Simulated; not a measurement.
# Li8Cl8, r2SCAN: a self-consistent calculation at fixed positions

Program: an electronic-structure code (development build), plane waves with its own PAW datasets. The cell is a known structure type with other elements put in, at an estimated volume. It was generated, and needn't be a real material.

## Input

Lengths are in Å, energies in eV and positions fractional. Keys for the starting density, mixing and convergence are left out.

```yaml
crystal:
  lattice:
    - [9.527562, 0.0, 0.0]
    - [9.0e-06, 9.527581, 0.0]
    - [-9.0e-06, 0.0, 4.02161]
  atoms:
    - { symbol: Li, position: [0.75046, 0.58102, 0.75022] }
    - { symbol: Li, position: [0.41898, 0.75046, 0.24978] }
    - { symbol: Li, position: [0.25046, 0.08102, 0.74978] }
    - { symbol: Li, position: [0.58102, 0.24954, 0.24978] }
    - { symbol: Li, position: [0.74955, 0.91898, 0.74978] }
    - { symbol: Li, position: [0.24954, 0.41898, 0.75022] }
    - { symbol: Li, position: [0.91898, 0.25045, 0.25022] }
    - { symbol: Li, position: [0.08102, 0.74955, 0.25022] }
    - { symbol: Cl, position: [0.24978, 0.94229, 0.24955] }
    - { symbol: Cl, position: [0.05771, 0.24978, 0.75045] }
    - { symbol: Cl, position: [0.74978, 0.44229, 0.25045] }
    - { symbol: Cl, position: [0.94229, 0.75022, 0.75045] }
    - { symbol: Cl, position: [0.25022, 0.55772, 0.25045] }
    - { symbol: Cl, position: [0.75022, 0.05771, 0.24955] }
    - { symbol: Cl, position: [0.55771, 0.74978, 0.74955] }
    - { symbol: Cl, position: [0.44229, 0.25022, 0.74955] }
kpoints:
  mp_grid: { grid: [2, 2, 5], shift: [0.0, 0.0, 0.5] }
magnetization:
  spin_polarized: false
scf:
  occupations: { method: fermi_dirac }
  lower_state_search: "off"
hamiltonian:
  pseudopotentials: { kind: paw }
  xc: r2scan
basis:
  ecutwfc: 500
```

## Result

- Free energy: -10342.0178 eV per cell, -646.3761 eV per atom (its zero depends on the PAW datasets)
- Energy extrapolated to zero smearing: -10342.0178 eV per cell
- Valence electrons: 80
- k-points at the start of the run: 9
- Spin: not polarised

Electrons near each atom are the smooth valence density's integral over a sphere (radii in Å: Li 1.40, Cl 1.28). The spheres may overlap, only waves up to 11 Å⁻¹ are summed, and the values aren't ionic charges.

| Atom | Electrons |
|---|---|
| Li 1 | 2.73 |
| Li 2 | 2.73 |
| Li 3 | 2.73 |
| Li 4 | 2.73 |
| Li 5 | 2.73 |
| Li 6 | 2.73 |
| Li 7 | 2.73 |
| Li 8 | 2.73 |
| Cl 9 | 6.27 |
| Cl 10 | 6.27 |
| Cl 11 | 6.27 |
| Cl 12 | 6.27 |
| Cl 13 | 6.27 |
| Cl 14 | 6.27 |
| Cl 15 | 6.27 |
| Cl 16 | 6.27 |

Long-wave Fourier components of the smooth valence density, as its integral over the cell times exp(-iG·r), in electrons:

| h k l | d, Å | Re | Im |
|---|---|---|---|
| 2 0 0 | 4.764 | -9.69 | 0.00 |
| 0 2 0 | 4.764 | -9.69 | 0.00 |
| 1 0 1 | 3.705 | 0.04 | 0.00 |
| 0 1 1 | 3.705 | 0.04 | 0.00 |
| 0 1 -1 | 3.705 | 0.04 | 0.00 |
| 1 0 -1 | 3.705 | 0.04 | 0.00 |
| 1 1 1 | 3.453 | 0.00 | -19.7 |
| 1 -1 1 | 3.453 | 0.00 | 19.7 |
| 1 -1 -1 | 3.453 | 0.00 | -19.7 |
| 1 1 -1 | 3.453 | 0.00 | 19.7 |
| 2 2 0 | 3.369 | -32.7 | 0.00 |
| 2 -2 0 | 3.369 | -32.7 | 0.00 |
| 0 2 1 | 3.073 | 0.00 | -14.5 |
| 0 2 -1 | 3.073 | 0.00 | 14.5 |

This state isn't known to be the ground state.
